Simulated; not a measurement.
# Co4Rh4As4, a composed functional: a self-consistent calculation at fixed positions

Program: an electronic-structure code (development build), plane waves with its own PAW datasets. The cell is strained, with displaced atoms. It was generated, and needn't be a real material.

## Input

Lengths are in Å, energies in eV and positions fractional. Keys for the starting density, mixing and convergence are left out.

```yaml
crystal:
  lattice:
    - [6.141675, -0.038015, -0.099827]
    - [-0.024063, 3.896448, -0.004284]
    - [-0.118567, -0.008039, 7.095148]
  atoms:
    - { symbol: Co, position: [0.890639, 0.271428, 0.060235] }
    - { symbol: Co, position: [0.597092, 0.758705, 0.541893] }
    - { symbol: Co, position: [0.403824, 0.215779, 0.478684] }
    - { symbol: Co, position: [0.156935, 0.715094, 0.916396] }
    - { symbol: Rh, position: [0.975291, 0.197955, 0.710318] }
    - { symbol: Rh, position: [0.563301, 0.865286, 0.207281] }
    - { symbol: Rh, position: [0.481031, 0.265255, 0.796845] }
    - { symbol: Rh, position: [0.072218, 0.801088, 0.328769] }
    - { symbol: As, position: [0.249345, 0.208139, 0.108205] }
    - { symbol: As, position: [0.245936, 0.755828, 0.593379] }
    - { symbol: As, position: [0.759852, 0.235295, 0.370593] }
    - { symbol: As, position: [0.710137, 0.743558, 0.894986] }
kpoints:
  mp_grid: { grid: [3, 5, 3], shift: [0.0, 0.5, 0.0] }
magnetization:
  spin_polarized: false
scf:
  occupations: { method: fermi_dirac }
  lower_state_search: "off"
hamiltonian:
  pseudopotentials: { kind: paw }
  xc:
    exchange: { pbe: { weight: 1.0, kappa: 0.632, mu: 0.2415 } }
    correlation: { pbe: { weight: 1.0, beta: 0.047 } }
basis:
  ecutwfc: 420
```

## Result

- Free energy: -65708.3476 eV per cell, -5475.6956 eV per atom (its zero depends on the PAW datasets)
- Energy extrapolated to zero smearing: -65708.1377 eV per cell
- Valence electrons: 196
- k-points at the start of the run: 23
- Spin: not polarised

Electrons near each atom are the smooth valence density's integral over a sphere (radii in Å: Co 1.39, Rh 1.40, As 1.40). The spheres may overlap, only waves up to 11 Å⁻¹ are summed, and the values aren't ionic charges.

| Atom | Electrons |
|---|---|
| Co 1 | 16.99 |
| Co 2 | 17.28 |
| Co 3 | 17.45 |
| Co 4 | 16.80 |
| Rh 5 | 16.22 |
| Rh 6 | 16.64 |
| Rh 7 | 16.40 |
| Rh 8 | 16.48 |
| As 9 | 14.45 |
| As 10 | 15.03 |
| As 11 | 14.65 |
| As 12 | 14.34 |

Long-wave Fourier components of the smooth valence density, as its integral over the cell times exp(-iG·r), in electrons:

| h k l | d, Å | Re | Im |
|---|---|---|---|
| 0 0 1 | 7.092 | -4.54 | 2.82 |
| 1 0 0 | 6.139 | -7.46 | -3.75 |
| 1 0 -1 | 4.719 | 15.4 | 5.70 |
| 1 0 1 | 4.568 | 28.1 | 0.67 |
| 0 1 0 | 3.896 | 18.3 | -2.63 |
| 0 0 2 | 3.546 | 12.6 | 4.85 |
| 0 1 -1 | 3.418 | -4.67 | 5.99 |
| 0 1 1 | 3.411 | -11.2 | -17.7 |
| 1 -1 0 | 3.308 | -11.4 | 3.34 |
| 1 1 0 | 3.271 | 1.91 | -4.20 |
| 1 0 -2 | 3.115 | 4.68 | -7.74 |
| 2 0 0 | 3.069 | 2.61 | -14.1 |
| 1 0 2 | 3.028 | -17.0 | -3.76 |
| 1 -1 -1 | 3.016 | 0.57 | -2.24 |

This state isn't known to be the ground state.
